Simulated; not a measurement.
# Rh3BGd, HSE06: a self-consistent calculation at fixed positions

Program: an electronic-structure code (development build), plane waves with its own PAW datasets. The cell matches entry 1511167 of the Crystallography Open Database, at 1.041 times its volume per atom.

## Input

Lengths are in Å, energies in eV and positions fractional. Keys for the starting density, mixing and convergence are left out.

```yaml
crystal:
  lattice:
    - [4.239958, 0.0, 0.0]
    - [0.0, 4.239958, 0.0]
    - [0.0, 0.0, 4.239958]
  atoms:
    - { symbol: Rh, position: [0.0, 0.5, 0.5] }
    - { symbol: Rh, position: [0.5, 0.0, 0.5] }
    - { symbol: Rh, position: [0.5, 0.5, 0.0] }
    - { symbol: B, position: [0.5, 0.5, 0.5] }
    - { symbol: Gd, position: [0.0, 0.0, 0.0] }
kpoints:
  mp_grid: { grid: [3, 3, 3], shift: [0, 0, 0] }
magnetization:
  spin_polarized: false
scf:
  occupations: { method: fermi_dirac }
hamiltonian:
  pseudopotentials: { kind: paw }
  xc: hse06
basis:
  ecutwfc: 420
```

## Result

The hybrid ran on the mesh above. Its free energy and density were then corrected to a 4×4×4 mesh, by adding the change that a PBE run showed between the two meshes.

- Free energy: -28699.0285 eV per cell, -5739.8057 eV per atom (its zero depends on the PAW datasets)
- Valence electrons: 72
- Spin: not polarised

Electrons near each atom are the smooth valence density's integral over a sphere (radii in Å: Rh 1.40, B 1.15, Gd 1.40). The spheres may overlap, only waves up to 11 Å⁻¹ are summed, and the values aren't ionic charges.

| Atom | Electrons |
|---|---|
| Rh 1 | 16.42 |
| Rh 2 | 16.42 |
| Rh 3 | 16.42 |
| B 4 | 3.28 |
| Gd 5 | 15.86 |

Long-wave Fourier components of the smooth valence density, as its integral over the cell times exp(-iG·r), in electrons:

| h k l | d, Å | Re | Im |
|---|---|---|---|
| 0 0 1 | 4.240 | -2.05 | 0.00 |
| 0 1 0 | 4.240 | -2.05 | 0.00 |
| 1 0 0 | 4.240 | -2.05 | 0.00 |
| 0 1 1 | 2.998 | 1.06 | 0.00 |
| 0 1 -1 | 2.998 | 1.06 | 0.00 |
| 1 0 1 | 2.998 | 1.06 | 0.00 |
| 1 0 -1 | 2.998 | 1.06 | 0.00 |
| 1 1 0 | 2.998 | 1.06 | 0.00 |
| 1 -1 0 | 2.998 | 1.06 | 0.00 |
| 1 1 1 | 2.448 | 33.9 | 0.00 |
| 1 1 -1 | 2.448 | 33.9 | 0.00 |
| 1 -1 1 | 2.448 | 33.9 | 0.00 |
| 1 -1 -1 | 2.448 | 33.9 | 0.00 |
| 0 0 2 | 2.120 | 29.5 | 0.00 |

This state isn't known to be the ground state.
